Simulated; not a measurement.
# Ge12O24, PBE +U: a self-consistent calculation at fixed positions

Program: an electronic-structure code (development build), plane waves with its own PAW datasets. The cell is a crystal's, with a point defect. It was generated, and needn't be a real material.

## Input

Lengths are in Å, energies in eV and positions fractional. Keys for the starting density, mixing and convergence are left out.

```yaml
crystal:
  lattice:
    - [4.41882254, 4.41882254, 0.0]
    - [-4.41882254, 4.41882254, 0.0]
    - [0.0, 0.0, 8.74926864]
  atoms:
    - { symbol: Ge, position: [0.0, 0.007764368, 0.006602354] }
    - { symbol: Ge, position: [0.0, 0.0, 0.333333333] }
    - { symbol: Ge, position: [0.0, 0.007764368, 0.660064313] }
    - { symbol: Ge, position: [0.5, 0.5, 0.0] }
    - { symbol: Ge, position: [0.5, 0.5, 0.333333333] }
    - { symbol: Ge, position: [0.5, 0.5, 0.666666667] }
    - { symbol: Ge, position: [0.5, 0.0, 0.166666667] }
    - { symbol: Ge, position: [0.5, 0.0, 0.5] }
    - { symbol: Ge, position: [0.5, 0.0, 0.833333333] }
    - { symbol: Ge, position: [0.0, 0.5, 0.166666667] }
    - { symbol: Ge, position: [0.0, 0.5, 0.5] }
    - { symbol: Ge, position: [0.0, 0.487928022, 0.833333333] }
    - { symbol: O, position: [0.304, 0.0, 0.0] }
    - { symbol: O, position: [0.304, 0.0, 0.333333333] }
    - { symbol: O, position: [0.304, 0.0, 0.666666667] }
    - { symbol: O, position: [0.804, 0.5, 0.0] }
    - { symbol: O, position: [0.804, 0.5, 0.333333333] }
    - { symbol: O, position: [0.804, 0.5, 0.666666667] }
    - { symbol: O, position: [0.696, 0.0, 0.0] }
    - { symbol: O, position: [0.696, 0.0, 0.333333333] }
    - { symbol: O, position: [0.696, 0.0, 0.666666667] }
    - { symbol: O, position: [0.196, 0.5, 0.0] }
    - { symbol: O, position: [0.196, 0.5, 0.333333333] }
    - { symbol: O, position: [0.196, 0.5, 0.666666667] }
    - { symbol: O, position: [0.5, 0.696, 0.166666667] }
    - { symbol: O, position: [0.5, 0.696, 0.5] }
    - { symbol: O, position: [0.5, 0.696, 0.833333333] }
    - { symbol: O, position: [0.0, 0.196, 0.166666667] }
    - { symbol: O, position: [0.0, 0.196, 0.5] }
    - { symbol: O, position: [0.0, 0.196, 0.833333333] }
    - { symbol: O, position: [0.5, 0.304, 0.166666667] }
    - { symbol: O, position: [0.5, 0.304, 0.5] }
    - { symbol: O, position: [0.5, 0.304, 0.833333333] }
    - { symbol: O, position: [0.0, 0.804, 0.166666667] }
    - { symbol: O, position: [0.0, 0.804, 0.5] }
    - { symbol: O, position: [0.0, 0.804, 0.833333333], spin: -2.01 }
kpoints:
  mp_grid: { grid: [3, 3, 2], shift: [0.0, 0.0, 0.0] }
magnetization:
  spin_polarized: true
scf:
  occupations: { method: fermi_dirac, width: 0.0502 }
  lower_state_search: "off"
hamiltonian:
  pseudopotentials: { kind: paw }
  xc: pbe
  hubbard:
    projectors: all-electron-ortho-atomic
    sites: [{ species: O, l: p, u_eff: 7.55 }]
basis:
  ecutwfc: 420
total_charge: 1
```

## Result

- Free energy: -65095.7174 eV per cell, -1808.2144 eV per atom (its zero depends on the PAW datasets)
- Valence electrons: 311
- Spin: collinear

Electrons near each atom are the smooth valence density's integral over a sphere (radii in Å: Ge 1.40, O 0.95). The spheres may overlap, only waves up to 11 Å⁻¹ are summed, and the values aren't ionic charges. The spin moments are the program's own, from other spheres that don't overlap.

| Atom | Electrons | Spin moment, μB |
|---|---|---|
| Ge 1 | 14.21 | 0.00 |
| Ge 2 | 14.17 | 0.00 |
| Ge 3 | 14.21 | 0.00 |
| Ge 4 | 14.17 | 0.00 |
| Ge 5 | 14.16 | 0.00 |
| Ge 6 | 14.17 | 0.00 |
| Ge 7 | 14.16 | 0.00 |
| Ge 8 | 14.16 | 0.00 |
| Ge 9 | 14.18 | 0.00 |
| Ge 10 | 14.17 | 0.00 |
| Ge 11 | 14.17 | 0.00 |
| Ge 12 | 14.22 | 0.00 |
| O 13 | 5.88 | -0.01 |
| O 14 | 5.88 | 0.00 |
| O 15 | 5.88 | -0.01 |
| O 16 | 5.88 | -0.01 |
| O 17 | 5.88 | 0.00 |
| O 18 | 5.88 | -0.01 |
| O 19 | 5.88 | -0.01 |
| O 20 | 5.88 | 0.00 |
| O 21 | 5.88 | -0.01 |
| O 22 | 5.88 | -0.01 |
| O 23 | 5.88 | 0.00 |
| O 24 | 5.88 | -0.01 |
| O 25 | 5.88 | 0.00 |
| O 26 | 5.88 | 0.00 |
| O 27 | 5.89 | 0.00 |
| O 28 | 5.92 | 0.00 |
| O 29 | 5.92 | 0.00 |
| O 30 | 5.91 | 0.00 |
| O 31 | 5.89 | 0.00 |
| O 32 | 5.89 | 0.00 |
| O 33 | 5.89 | 0.00 |
| O 34 | 5.89 | 0.00 |
| O 35 | 5.89 | 0.00 |
| O 36 | 5.56 | -0.81 |

Long-wave Fourier components of the smooth valence density, as its integral over the cell times exp(-iG·r), in electrons:

| h k l | d, Å | Re | Im |
|---|---|---|---|
| 0 0 1 | 8.749 | -0.59 | -1.03 |
| 0 1 0 | 6.249 | -0.12 | -2.33 |
| 1 0 0 | 6.249 | -0.30 | 0.00 |
| 0 1 1 | 5.085 | 1.00 | -1.66 |
| 0 1 -1 | 5.085 | -1.93 | -0.03 |
| 1 0 1 | 5.085 | -0.56 | -0.96 |
| 1 0 -1 | 5.085 | -0.56 | 0.96 |
| 1 1 0 | 4.419 | -0.08 | -2.16 |
| 1 -1 0 | 4.419 | -0.08 | 2.16 |
| 0 0 2 | 4.375 | 0.93 | -1.61 |
| 1 1 1 | 3.944 | 0.92 | -1.52 |
| 1 1 -1 | 3.944 | -1.77 | -0.04 |
| 1 -1 1 | 3.944 | -1.77 | 0.04 |
| 1 -1 -1 | 3.944 | 0.92 | 1.52 |

This state isn't known to be the ground state.
